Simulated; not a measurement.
# Ge4Se4, PBE: a self-consistent calculation at fixed positions

Program: an electronic-structure code (development build), plane waves with its own PAW datasets. The cell is a known structure type with other elements put in, at an estimated volume, with no exact symmetry. It was generated, and needn't be a real material.

## Input

Lengths are in Å, energies in eV and positions fractional. Keys for the starting density, mixing and convergence are left out.

```yaml
crystal:
  lattice:
    - [10.75560942, -0.17716474, 0.15272537]
    - [-0.06188904, 3.7300028, -0.11228208]
    - [0.06287793, -0.13233242, 4.55943825]
  atoms:
    - { symbol: Ge, position: [0.376989, 0.248025, 0.176738] }
    - { symbol: Ge, position: [0.123193, 0.768194, 0.677865] }
    - { symbol: Ge, position: [0.867839, 0.263176, 0.318371] }
    - { symbol: Ge, position: [0.623514, 0.727936, 0.85121] }
    - { symbol: Se, position: [0.145205, 0.261805, 0.122557] }
    - { symbol: Se, position: [0.366034, 0.741677, 0.599329] }
    - { symbol: Se, position: [0.642828, 0.257208, 0.401412] }
    - { symbol: Se, position: [0.862368, 0.741533, 0.891666] }
kpoints:
  mp_grid: { grid: [2, 5, 4], shift: [0.5, 0.5, 0.0] }
magnetization:
  spin_polarized: false
scf:
  occupations: { method: methfessel_paxton, width: 0.0224 }
hamiltonian:
  pseudopotentials: { kind: paw }
  xc: pbe
basis:
  ecutwfc: 420
```

## Result

- Free energy: -39057.1709 eV per cell, -4882.1464 eV per atom (its zero depends on the PAW datasets)
- Energy extrapolated to zero smearing: -39057.1708 eV per cell
- Valence electrons: 120
- k-points at the start of the run: 20
- Spin: not polarised

Electrons near each atom are the smooth valence density's integral over a sphere (radii in Å: Ge 1.40, Se 1.40). The spheres may overlap, only waves up to 11 Å⁻¹ are summed, and the values aren't ionic charges.

| Atom | Electrons |
|---|---|
| Ge 1 | 12.64 |
| Ge 2 | 12.54 |
| Ge 3 | 12.67 |
| Ge 4 | 12.56 |
| Se 5 | 15.00 |
| Se 6 | 15.00 |
| Se 7 | 15.04 |
| Se 8 | 15.01 |

Long-wave Fourier components of the smooth valence density, as its integral over the cell times exp(-iG·r), in electrons:

| h k l | d, Å | Re | Im |
|---|---|---|---|
| 1 0 0 | 10.748 | -0.99 | 0.64 |
| 2 0 0 | 5.374 | -10.6 | 0.51 |
| 0 0 1 | 4.552 | 0.37 | -2.05 |
| 1 0 1 | 4.232 | 10.2 | 1.54 |
| 1 0 -1 | 4.152 | 11.3 | 0.55 |
| 0 1 0 | 3.724 | -3.76 | -0.17 |
| 3 0 0 | 3.583 | -1.86 | -1.59 |
| 1 -1 0 | 3.554 | 0.84 | -2.74 |
| 2 0 1 | 3.520 | 7.39 | 2.01 |
| 1 1 0 | 3.484 | 1.10 | -1.86 |
| 2 0 -1 | 3.429 | -7.04 | -3.17 |
| 2 -1 0 | 3.107 | 5.24 | -3.59 |
| 2 1 0 | 3.016 | -3.90 | 2.89 |
| 0 1 -1 | 2.969 | 59.1 | 1.19 |

This state isn't known to be the ground state.
